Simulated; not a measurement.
# Cu2P2S2, a composed functional: a self-consistent calculation at fixed positions

Program: an electronic-structure code (development build), plane waves with its own PAW datasets. The cell is a known structure type with other elements put in, at an estimated volume. It was generated, and needn't be a real material.

## Input

Lengths are in Å, energies in eV and positions fractional. Keys for the starting density, mixing and convergence are left out.

```yaml
crystal:
  lattice:
    - [0.0, 0.0, 4.601482]
    - [3.348126, 0.0, 0.0]
    - [1.674063, 5.78472, -2.300741]
  atoms:
    - { symbol: Cu, position: [0.6232, 0.8768, 0.2464], spin: 1.0 }
    - { symbol: Cu, position: [0.3768, 0.1232, 0.7536], spin: 1.0 }
    - { symbol: P, position: [0.235, 0.5, 0.0], spin: 0.0 }
    - { symbol: P, position: [0.765, 0.5, 0.0], spin: 0.0 }
    - { symbol: S, position: [0.212, 0.788, 0.424], spin: 0.0 }
    - { symbol: S, position: [0.788, 0.212, 0.576], spin: 0.0 }
kpoints:
  mp_grid: { grid: [3, 3, 2], shift: [0, 0, 0] }
magnetization:
  spin_polarized: true
scf:
  occupations: { method: fermi_dirac }
hamiltonian:
  pseudopotentials: { kind: paw }
  xc:
    exchange: hjs_pbesol
    correlation: pbesol
    exx: { coeff: 0.289, omega: 0.191 }
basis:
  ecutwfc: 420
```

## Result

The hybrid ran on the mesh above. Its free energy and density were then corrected to a 4×6×3 mesh, by adding the change that a PBEsol run showed between the two meshes.

- Free energy: -16470.8698 eV per cell, -2745.1450 eV per atom (its zero depends on the PAW datasets)
- Valence electrons: 60
- k-points at the start of the run: 10
- Spin: collinear, with every site's spin moment under 0.01 μB

Electrons near each atom are the smooth valence density's integral over a sphere (radii in Å: Cu 1.40, P 1.39, S 1.32). The spheres may overlap, only waves up to 11 Å⁻¹ are summed, and the values aren't ionic charges.

| Atom | Electrons |
|---|---|
| Cu 1 | 18.69 |
| Cu 2 | 18.69 |
| P 3 | 4.58 |
| P 4 | 4.58 |
| S 5 | 5.15 |
| S 6 | 5.15 |

Long-wave Fourier components of the smooth valence density, as its integral over the cell times exp(-iG·r), in electrons:

| h k l | d, Å | Re | Im |
|---|---|---|---|
| 0 0 1 | 5.785 | -0.27 | 0.00 |
| 1 0 0 | 4.276 | -21.1 | 0.00 |
| 1 0 -1 | 4.276 | -21.1 | 0.00 |
| 0 1 0 | 3.216 | 18.9 | 0.00 |
| 0 1 1 | 3.216 | 18.9 | 0.00 |
| 1 0 1 | 2.956 | 16.7 | 0.00 |
| 1 0 -2 | 2.956 | 16.7 | 0.00 |
| 0 0 2 | 2.892 | -22.9 | 0.00 |
| 1 1 0 | 2.707 | -23.8 | 0.00 |
| 1 -1 -1 | 2.707 | -23.8 | 0.00 |
| 0 1 2 | 2.528 | -22.6 | 0.00 |
| 0 1 -1 | 2.528 | -22.6 | 0.00 |
| 1 1 1 | 2.452 | -3.69 | 0.00 |
| 1 1 -1 | 2.452 | -3.67 | 0.00 |

This state isn't known to be the ground state.
